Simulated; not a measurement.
# F6BaPb, PBEsol: a self-consistent calculation at fixed positions

Program: an electronic-structure code (development build), plane waves with its own PAW datasets. The cell is a slab in vacuum. It was generated, and needn't be a real material.

## Input

Lengths are in Å, energies in eV and positions fractional. Keys for the starting density, mixing and convergence are left out.

```yaml
crystal:
  lattice:
    - [4.92627, 0.0, 0.0]
    - [-0.811182, 4.874987, 0.0]
    - [0.0, 0.0, 20.42324036]
  atoms:
    - { symbol: F, position: [0.785073, 0.233932, 0.49285764] }
    - { symbol: F, position: [0.196838, 0.826438, 0.49599418] }
    - { symbol: F, position: [0.25783, 0.272071, 0.39714214] }
    - { symbol: F, position: [0.008283, 0.652311, 0.6025454] }
    - { symbol: F, position: [0.688426, 0.707286, 0.46802227] }
    - { symbol: F, position: [0.588867, 0.071216, 0.60285786] }
    - { symbol: Ba, position: [0.388906, 0.441155, 0.55028161] }
    - { symbol: Pb, position: [0.971763, 0.983853, 0.428877] }
kpoints:
  mp_grid: { grid: [4, 4, 1], shift: [0.0, 0.0, 0.0] }
magnetization:
  spin_polarized: false
scf:
  occupations: { method: fermi_dirac }
hamiltonian:
  pseudopotentials: { kind: paw }
  xc: pbesol
basis:
  ecutwfc: 420
efield:
  axis: 3
  dipole_correction: true
```

## Result

- Free energy: -22419.3197 eV per cell, -2802.4150 eV per atom (its zero depends on the PAW datasets)
- Energy extrapolated to zero smearing: -22419.1641 eV per cell
- Valence electrons: 66
- k-points at the start of the run: 10
- Spin: not polarised

Electrons near each atom are the smooth valence density's integral over a sphere (radii in Å: F 0.96, Ba 1.40, Pb 1.40). The spheres may overlap, only waves up to 11 Å⁻¹ are summed, and the values aren't ionic charges.

| Atom | Electrons |
|---|---|
| F 1 | 6.66 |
| F 2 | 6.71 |
| F 3 | 6.68 |
| F 4 | 6.51 |
| F 5 | 6.71 |
| F 6 | 6.52 |
| Ba 7 | 7.37 |
| Pb 8 | 12.44 |

Long-wave Fourier components of the smooth valence density, as the integral over the cell of the density times exp(-iG·r), in electrons:

| h k l | d, Å | Re | Im |
|---|---|---|---|
| 0 0 1 | 20.423 | -59.0 | -0.49 |
| 0 0 2 | 10.212 | 41.0 | 1.79 |
| 0 0 3 | 6.808 | -18.9 | -4.20 |
| 0 0 4 | 5.106 | 0.51 | 7.27 |
| 0 1 0 | 4.875 | 7.70 | 0.41 |
| 1 0 0 | 4.859 | 7.21 | 0.72 |
| 0 1 1 | 4.742 | -9.86 | -5.18 |
| 0 1 -1 | 4.742 | -3.57 | 2.94 |
| 1 0 1 | 4.728 | -8.78 | -5.94 |
| 1 0 -1 | 4.728 | -3.85 | 3.29 |
| 0 1 2 | 4.399 | 8.43 | 10.3 |
| 0 1 -2 | 4.399 | -0.17 | -4.56 |
| 1 0 2 | 4.388 | 6.92 | 11.0 |
| 1 0 -2 | 4.388 | 0.99 | -5.33 |

This state isn't known to be the ground state.
